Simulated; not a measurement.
# Sb2Na2Ca2O, a composed functional: a self-consistent calculation at fixed positions

Program: an electronic-structure code (development build), plane waves with its own PAW datasets. The cell is a known structure type with other elements put in, at an estimated volume. It was generated, and needn't be a real material.

## Input

Lengths are in Å, energies in eV and positions fractional. Keys for the starting density, mixing and convergence are left out.

```yaml
crystal:
  lattice:
    - [0.0, 4.390633, 0.0]
    - [4.390633, 0.0, 0.0]
    - [2.195317, 2.195317, -8.753526]
  atoms:
    - { symbol: Sb, position: [0.12149, 0.12149, 0.75702] }
    - { symbol: Sb, position: [0.87851, 0.87851, 0.24298] }
    - { symbol: Na, position: [0.3188, 0.3188, 0.3624] }
    - { symbol: Na, position: [0.6812, 0.6812, 0.6376] }
    - { symbol: Ca, position: [0.5, 0.0, 0.0] }
    - { symbol: Ca, position: [0.0, 0.5, 0.0] }
    - { symbol: O, position: [0.5, 0.5, 0.0] }
kpoints:
  mp_grid: { grid: [4, 4, 2], shift: [0.0, 0.0, 0.5] }
magnetization:
  spin_polarized: false
scf:
  occupations: { method: fermi_dirac }
  lower_state_search: "off"
hamiltonian:
  pseudopotentials: { kind: paw }
  xc: { exchange: r2scan, correlation: pbesol }
basis:
  ecutwfc: 500
```

## Result

- Free energy: -20223.4965 eV per cell, -2889.0709 eV per atom (its zero depends on the PAW datasets)
- Energy extrapolated to zero smearing: -20223.4322 eV per cell
- Valence electrons: 74
- k-points at the start of the run: 10
- Spin: not polarised

Electrons near each atom are the smooth valence density's integral over a sphere (radii in Å: Sb 1.40, Na 1.40, Ca 1.40, O 0.95). The spheres may overlap, only waves up to 11 Å⁻¹ are summed, and the values aren't ionic charges.

| Atom | Electrons |
|---|---|
| Sb 1 | 13.20 |
| Sb 2 | 13.20 |
| Na 3 | 8.20 |
| Na 4 | 8.20 |
| Ca 5 | 8.78 |
| Ca 6 | 8.78 |
| O 7 | 5.76 |

Long-wave Fourier components of the smooth valence density, as its integral over the cell times exp(-iG·r), in electrons:

| h k l | d, Å | Re | Im |
|---|---|---|---|
| 0 0 1 | 8.754 | 14.3 | 0.00 |
| 0 0 2 | 4.377 | -5.32 | 0.00 |
| 0 1 0 | 4.259 | 4.70 | 0.00 |
| 0 1 1 | 4.259 | 4.70 | 0.00 |
| 1 0 0 | 4.259 | 4.70 | 0.00 |
| 1 0 1 | 4.259 | 4.70 | 0.00 |
| 0 1 2 | 3.509 | -4.76 | 0.00 |
| 1 0 2 | 3.509 | -4.76 | 0.00 |
| 0 1 -1 | 3.509 | -4.76 | 0.00 |
| 1 0 -1 | 3.509 | -4.76 | 0.00 |
| 1 -1 0 | 3.105 | 24.9 | 0.00 |
| 1 1 1 | 3.105 | 24.9 | 0.00 |
| 1 1 2 | 2.926 | -14.2 | 0.00 |
| 1 1 0 | 2.926 | -14.2 | 0.00 |

This state isn't known to be the ground state.
